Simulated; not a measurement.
# Ru3B2Ce, PBE: a self-consistent calculation at fixed positions

Program: an electronic-structure code (development build), plane waves with its own PAW datasets. The cell matches entry 1510974 of the Crystallography Open Database, at 1.002 times its volume per atom.

## Input

Lengths are in Å, energies in eV and positions fractional. Keys for the starting density, mixing and convergence are left out.

```yaml
crystal:
  lattice:
    - [5.53070889, 0.0, 0.0]
    - [-2.76535444, 4.78973199, 0.0]
    - [0.0, 0.0, 2.99300711]
  atoms:
    - { symbol: Ru, position: [0.5, 0.0, 0.5] }
    - { symbol: Ru, position: [0.5, 0.5, 0.5] }
    - { symbol: Ru, position: [0.0, 0.5, 0.5] }
    - { symbol: B, position: [0.3333, 0.6667, 0.0] }
    - { symbol: B, position: [0.6666, 0.3333, 0.0] }
    - { symbol: Ce, position: [0.0, 0.0, 0.0] }
kpoints:
  mp_grid: { grid: [4, 4, 6], shift: [0.0, 0.0, 0.5] }
magnetization:
  spin_polarized: true
scf:
  occupations: { method: methfessel_paxton, width: 0.0894 }
hamiltonian:
  pseudopotentials: { kind: paw }
  xc: pbe
basis:
  ecutwfc: 420
```

## Result

- Free energy: -24526.4233 eV per cell, -4087.7372 eV per atom (its zero depends on the PAW datasets)
- Energy extrapolated to zero smearing: -24526.4232 eV per cell
- Valence electrons: 66
- k-points at the start of the run: 21
- Spin: collinear, with every site's spin moment under 0.01 μB

Electrons near each atom are the smooth valence density's integral over a sphere (radii in Å: Ru 1.40, B 1.15, Ce 1.40). The spheres may overlap, only waves up to 11 Å⁻¹ are summed, and the values aren't ionic charges.

| Atom | Electrons |
|---|---|
| Ru 1 | 15.53 |
| Ru 2 | 15.53 |
| Ru 3 | 15.53 |
| B 4 | 3.19 |
| B 5 | 3.19 |
| Ce 6 | 9.49 |

Long-wave Fourier components of the smooth valence density, as its integral over the cell times exp(-iG·r), in electrons:

| h k l | d, Å | Re | Im |
|---|---|---|---|
| 1 0 0 | 4.790 | -7.20 | 0.00 |
| 1 -1 0 | 4.790 | -7.20 | 0.00 |
| 0 1 0 | 4.790 | -7.19 | 0.00 |
| 0 0 1 | 2.993 | -21.5 | 0.00 |
| 2 -1 0 | 2.765 | -2.79 | 0.00 |
| 1 -2 0 | 2.765 | -2.79 | 0.00 |
| 1 1 0 | 2.765 | -2.79 | 0.00 |
| 1 0 1 | 2.538 | 10.3 | 0.00 |
| 1 0 -1 | 2.538 | 10.3 | 0.00 |
| 1 -1 1 | 2.538 | 10.3 | 0.00 |
| 1 -1 -1 | 2.538 | 10.3 | 0.00 |
| 0 1 1 | 2.538 | 10.3 | 0.00 |
| 0 1 -1 | 2.538 | 10.3 | 0.00 |
| 2 0 0 | 2.395 | 24.3 | 0.00 |

This state isn't known to be the ground state. An open f shell has many self-consistent states, and a run often ends in a higher one.
